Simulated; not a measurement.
# CdIn2Te4, a composed functional: a self-consistent calculation at fixed positions

Program: an electronic-structure code (development build), plane waves with its own PAW datasets. The cell is strained, with displaced atoms. It was generated, and needn't be a real material.

## Input

Lengths are in Å, energies in eV and positions fractional. Keys for the starting density, mixing and convergence are left out.

```yaml
crystal:
  lattice:
    - [-0.032014, 6.380204, -0.000491]
    - [6.35777, -0.032014, -0.01867]
    - [3.181535, 3.174586, -6.406628]
  atoms:
    - { symbol: Cd, position: [0.981808, 0.97617, 0.019096] }
    - { symbol: In, position: [0.529609, 0.50914, 0.977459] }
    - { symbol: In, position: [0.79304, 0.252915, 0.469803] }
    - { symbol: Te, position: [0.372496, 0.400115, 0.726554] }
    - { symbol: Te, position: [0.604514, 0.075335, 0.296571] }
    - { symbol: Te, position: [0.891034, 0.872886, 0.753767] }
    - { symbol: Te, position: [0.106937, 0.606239, 0.274274] }
kpoints:
  mp_grid: { grid: [2, 2, 2], shift: [0, 0, 0] }
magnetization:
  spin_polarized: false
scf:
  occupations: { method: fermi_dirac }
hamiltonian:
  pseudopotentials: { kind: paw }
  xc:
    exchange: pbe
    correlation: pbe
    exx: { coeff: 0.467, omega: 0.106 }
basis:
  ecutwfc: 420
```

## Result

The hybrid ran on the mesh above. Its free energy and density were then corrected to a 3×3×3 mesh, by adding the change that a PBE run showed between the two meshes.

- Free energy: -47427.8668 eV per cell, -6775.4095 eV per atom (its zero depends on the PAW datasets)
- Valence electrons: 110
- k-points at the start of the run: 8
- Spin: not polarised

Electrons near each atom are the smooth valence density's integral over a sphere (radii in Å: Cd 1.40, In 1.40, Te 1.40). The spheres may overlap, only waves up to 11 Å⁻¹ are summed, and the values aren't ionic charges.

| Atom | Electrons |
|---|---|
| Cd 1 | 18.73 |
| In 2 | 11.30 |
| In 3 | 11.55 |
| Te 4 | 14.08 |
| Te 5 | 14.15 |
| Te 6 | 14.22 |
| Te 7 | 14.27 |

Long-wave Fourier components of the smooth valence density, as its integral over the cell times exp(-iG·r), in electrons:

| h k l | d, Å | Re | Im |
|---|---|---|---|
| 0 0 1 | 6.397 | 10.0 | -2.05 |
| 1 0 1 | 5.710 | 9.77 | -8.87 |
| 1 0 0 | 5.709 | 10.7 | 13.0 |
| 0 1 1 | 5.707 | 5.54 | 9.61 |
| 0 1 0 | 5.680 | 6.30 | -3.53 |
| 1 -1 0 | 4.526 | 16.4 | 3.63 |
| 1 1 1 | 4.481 | 16.0 | 6.42 |
| 1 -1 -1 | 3.702 | 33.7 | -48.7 |
| 1 -1 1 | 3.688 | 37.3 | 39.4 |
| 1 1 2 | 3.677 | 30.3 | -42.2 |
| 1 1 0 | 3.663 | 26.7 | 41.9 |
| 0 1 2 | 3.551 | 8.95 | -9.40 |
| 1 0 2 | 3.546 | -0.91 | 7.55 |
| 1 0 -1 | 3.545 | 4.53 | -1.63 |

This state isn't known to be the ground state.
